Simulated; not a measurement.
# PrBi2O4Br, r2SCAN +U: a self-consistent calculation at fixed positions

Program: an electronic-structure code (development build), plane waves with its own PAW datasets. The cell is a known structure type with other elements put in, at an estimated volume. It was generated, and needn't be a real material.

## Input

Lengths are in Å, energies in eV and positions fractional. Keys for the starting density, mixing and convergence are left out.

```yaml
crystal:
  lattice:
    - [3.939762, 0.0, 0.0]
    - [0.0, 3.939762, 0.0]
    - [0.0, 0.0, 9.247783]
  atoms:
    - { symbol: Pr, position: [0.0, 0.0, 0.0] }
    - { symbol: Bi, position: [0.5, 0.5, 0.7242] }
    - { symbol: Bi, position: [0.5, 0.5, 0.2758] }
    - { symbol: O, position: [0.5, 0.0, 0.839] }
    - { symbol: O, position: [0.0, 0.5, 0.839] }
    - { symbol: O, position: [0.5, 0.0, 0.161] }
    - { symbol: O, position: [0.0, 0.5, 0.161] }
    - { symbol: Br, position: [0.0, 0.0, 0.5] }
kpoints:
  mp_grid: { grid: [5, 5, 2], shift: [0.0, 0.0, 0.0] }
magnetization:
  spin_polarized: false
scf:
  occupations: { method: cold, width: 0.1372 }
hamiltonian:
  pseudopotentials: { kind: paw }
  xc: r2scan
  hubbard:
    projectors: all-electron-ortho-atomic
    sites: [{ species: Br, l: p, u_eff: 6.27 }]
basis:
  ecutwfc: 500
```

## Result

- Free energy: -36841.8108 eV per cell, -4605.2264 eV per atom (its zero depends on the PAW datasets)
- Energy extrapolated to zero smearing: -36841.7952 eV per cell
- Valence electrons: 74
- k-points at the start of the run: 26 (the crystal's symmetry wasn't imposed)
- Spin: not polarised

Electrons near each atom are the smooth valence density's integral over a sphere (radii in Å: Pr 1.40, Bi 1.40, O 0.95, Br 1.40). The spheres may overlap, only waves up to 11 Å⁻¹ are summed, and the values aren't ionic charges.

| Atom | Electrons |
|---|---|
| Pr 1 | 10.36 |
| Bi 2 | 12.68 |
| Bi 3 | 12.68 |
| O 4 | 5.72 |
| O 5 | 5.72 |
| O 6 | 5.72 |
| O 7 | 5.72 |
| Br 8 | 6.23 |

Eigenvalues of the Hubbard occupation matrices (for one spin):

- Br 8 4p: 0.95 0.95 0.95

Long-wave Fourier components of the smooth valence density, as its integral over the cell times exp(-iG·r), in electrons:

| h k l | d, Å | Re | Im |
|---|---|---|---|
| 0 0 1 | 9.248 | 13.2 | 0.00 |
| 0 0 2 | 4.624 | -16.4 | 0.00 |
| 0 1 0 | 3.940 | -7.63 | 0.00 |
| 1 0 0 | 3.940 | -7.63 | 0.00 |
| 0 1 1 | 3.624 | 6.21 | 0.00 |
| 0 1 -1 | 3.624 | 6.21 | 0.00 |
| 1 0 1 | 3.624 | 6.21 | 0.00 |
| 1 0 -1 | 3.624 | 6.21 | 0.00 |
| 0 0 3 | 3.083 | -8.13 | 0.00 |
| 0 1 2 | 2.999 | 23.4 | 0.00 |
| 0 1 -2 | 2.999 | 23.4 | 0.00 |
| 1 0 2 | 2.999 | 23.4 | 0.00 |
| 1 0 -2 | 2.999 | 23.4 | 0.00 |
| 1 1 0 | 2.786 | 4.72 | 0.00 |

This state isn't known to be the ground state.
